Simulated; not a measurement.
# Rb2Al2F8, PBEsol: a self-consistent calculation at fixed positions

Program: an electronic-structure code (development build), plane waves with its own PAW datasets. The cell matches entry 1000496 of the Crystallography Open Database, at 1.008 times its volume per atom.

## Input

Lengths are in Å, energies in eV and positions fractional. Keys for the starting density, mixing and convergence are left out.

```yaml
crystal:
  lattice:
    - [5.137883, 0.0, 0.0]
    - [0.0, 5.137883, 0.0]
    - [0.0, 0.0, 6.298794]
  atoms:
    - { symbol: Rb, position: [0.0, 0.5, 0.5] }
    - { symbol: Rb, position: [0.5, 0.0, 0.5] }
    - { symbol: Al, position: [0.0, 0.0, 0.0] }
    - { symbol: Al, position: [0.5, 0.5, 0.0] }
    - { symbol: F, position: [0.237, 0.737, 0.0] }
    - { symbol: F, position: [0.263, 0.237, 0.0] }
    - { symbol: F, position: [0.763, 0.263, 0.0] }
    - { symbol: F, position: [0.737, 0.763, 0.0] }
    - { symbol: F, position: [0.0, 0.0, 0.273] }
    - { symbol: F, position: [0.5, 0.5, 0.727] }
    - { symbol: F, position: [0.0, 0.0, 0.727] }
    - { symbol: F, position: [0.5, 0.5, 0.273] }
kpoints:
  mp_grid: { grid: [4, 4, 3], shift: [0.5, 0.5, 0.5] }
magnetization:
  spin_polarized: false
scf:
  occupations: { method: fermi_dirac, width: 0.0169 }
  lower_state_search: "off"
hamiltonian:
  pseudopotentials: { kind: paw }
  xc: pbesol
basis:
  ecutwfc: 420
```

## Result

- Free energy: -13904.4503 eV per cell, -1158.7042 eV per atom (its zero depends on the PAW datasets)
- Energy extrapolated to zero smearing: -13904.4503 eV per cell
- Valence electrons: 80
- k-points at the start of the run: 6
- Spin: not polarised

Electrons near each atom are the smooth valence density's integral over a sphere (radii in Å: Rb 1.40, Al 1.40, F 0.96). The spheres may overlap, only waves up to 11 Å⁻¹ are summed, and the values aren't ionic charges.

| Atom | Electrons |
|---|---|
| Rb 1 | 7.45 |
| Rb 2 | 7.45 |
| Al 3 | 5.16 |
| Al 4 | 5.16 |
| F 5 | 6.82 |
| F 6 | 6.82 |
| F 7 | 6.82 |
| F 8 | 6.82 |
| F 9 | 6.78 |
| F 10 | 6.78 |
| F 11 | 6.78 |
| F 12 | 6.78 |

Long-wave Fourier components of the smooth valence density, as its integral over the cell times exp(-iG·r), in electrons:

| h k l | d, Å | Re | Im |
|---|---|---|---|
| 0 0 1 | 6.299 | 12.2 | 0.00 |
| 1 1 0 | 3.633 | 15.2 | 0.00 |
| 1 -1 0 | 3.633 | 15.2 | 0.00 |
| 0 0 2 | 3.149 | 10.6 | 0.00 |
| 1 1 1 | 3.147 | 6.38 | 0.00 |
| 1 1 -1 | 3.147 | 6.38 | 0.00 |
| 1 -1 1 | 3.147 | 6.38 | 0.00 |
| 1 -1 -1 | 3.147 | 6.38 | 0.00 |
| 0 2 0 | 2.569 | 7.29 | 0.00 |
| 2 0 0 | 2.569 | 7.29 | 0.00 |
| 1 1 2 | 2.380 | -23.9 | 0.00 |
| 1 1 -2 | 2.380 | -23.9 | 0.00 |
| 1 -1 2 | 2.380 | -23.9 | 0.00 |
| 1 -1 -2 | 2.380 | -23.9 | 0.00 |

This state isn't known to be the ground state.
